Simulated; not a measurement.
# YF2H4, PBE: a self-consistent calculation at fixed positions

Program: an electronic-structure code (development build), plane waves with its own PAW datasets. The system is an isolated atom, molecule or cluster in a periodic box.

## Input

Lengths are in Å, energies in eV and positions fractional. Keys for the starting density, mixing and convergence are left out.

```yaml
crystal:
  lattice:
    - [13.748397, 0.0, 0.0]
    - [0.0, 13.748397, 0.0]
    - [0.0, 0.0, 13.748397]
  atoms:
    - { symbol: "Y", position: [0.5, 0.5, 0.5], spin: 0.3333 }
    - { symbol: F, position: [0.676941046, 0.5, 0.5], spin: 0.3333 }
    - { symbol: F, position: [0.5, 0.676941046, 0.5], spin: 0.3333 }
    - { symbol: H, position: [0.343724321, 0.5, 0.5] }
    - { symbol: H, position: [0.5, 0.343724321, 0.5] }
    - { symbol: H, position: [0.5, 0.5, 0.656275679] }
    - { symbol: H, position: [0.5, 0.5, 0.343724321] }
kpoints:
  mp_grid: { grid: [1, 1, 1], shift: [0.0, 0.0, 0.0] }
magnetization:
  spin_polarized: true
scf:
  occupations: { method: gaussian, width: 0.1845 }
hamiltonian:
  pseudopotentials: { kind: paw }
  xc: pbe
basis:
  ecutwfc: 420
```

## Result

- Free energy: -5522.3981 eV per cell, -788.9140 eV per atom (its zero depends on the PAW datasets)
- Energy extrapolated to zero smearing: -5522.3857 eV per cell
- Valence electrons: 29
- k-points at the start of the run: 1
- Spin: collinear
- Total spin moment of the cell: about 3.0 μB

Electrons near each atom are the smooth valence density's integral over a sphere (radii in Å: Y 1.40, F 0.96, H 0.66). The spheres may overlap, only waves up to 11 Å⁻¹ are summed, and the values aren't ionic charges. The spin moments are the program's own, from other spheres that don't overlap.

| Atom | Electrons | Spin moment, μB |
|---|---|---|
| Y 1 | 8.69 | 0.06 |
| F 2 | 6.54 | 0.20 |
| F 3 | 6.54 | 0.20 |
| H 4 | 0.51 | 0.52 |
| H 5 | 0.51 | 0.52 |
| H 6 | 0.53 | 0.44 |
| H 7 | 0.53 | 0.44 |

Long-wave Fourier components of the smooth valence density, as its integral over the cell times exp(-iG·r), in electrons:

| h k l | d, Å | Re | Im |
|---|---|---|---|
| 0 0 1 | 13.748 | -27.4 | 0.00 |
| 0 1 0 | 13.748 | -23.8 | 5.71 |
| 1 0 0 | 13.748 | -23.8 | 5.71 |
| 0 1 1 | 9.722 | 22.3 | -5.63 |
| 0 1 -1 | 9.722 | 22.3 | -5.63 |
| 1 0 1 | 9.722 | 22.3 | -5.63 |
| 1 0 -1 | 9.722 | 22.3 | -5.63 |
| 1 1 0 | 9.722 | 18.8 | -11.3 |
| 1 -1 0 | 9.722 | 18.7 | 0.00 |
| 1 1 1 | 7.938 | -17.4 | 11.1 |
| 1 1 -1 | 7.938 | -17.4 | 11.1 |
| 1 -1 1 | 7.938 | -17.4 | 0.00 |
| 1 -1 -1 | 7.938 | -17.4 | 0.00 |
| 0 0 2 | 6.874 | 23.7 | 0.00 |

This state isn't known to be the ground state.
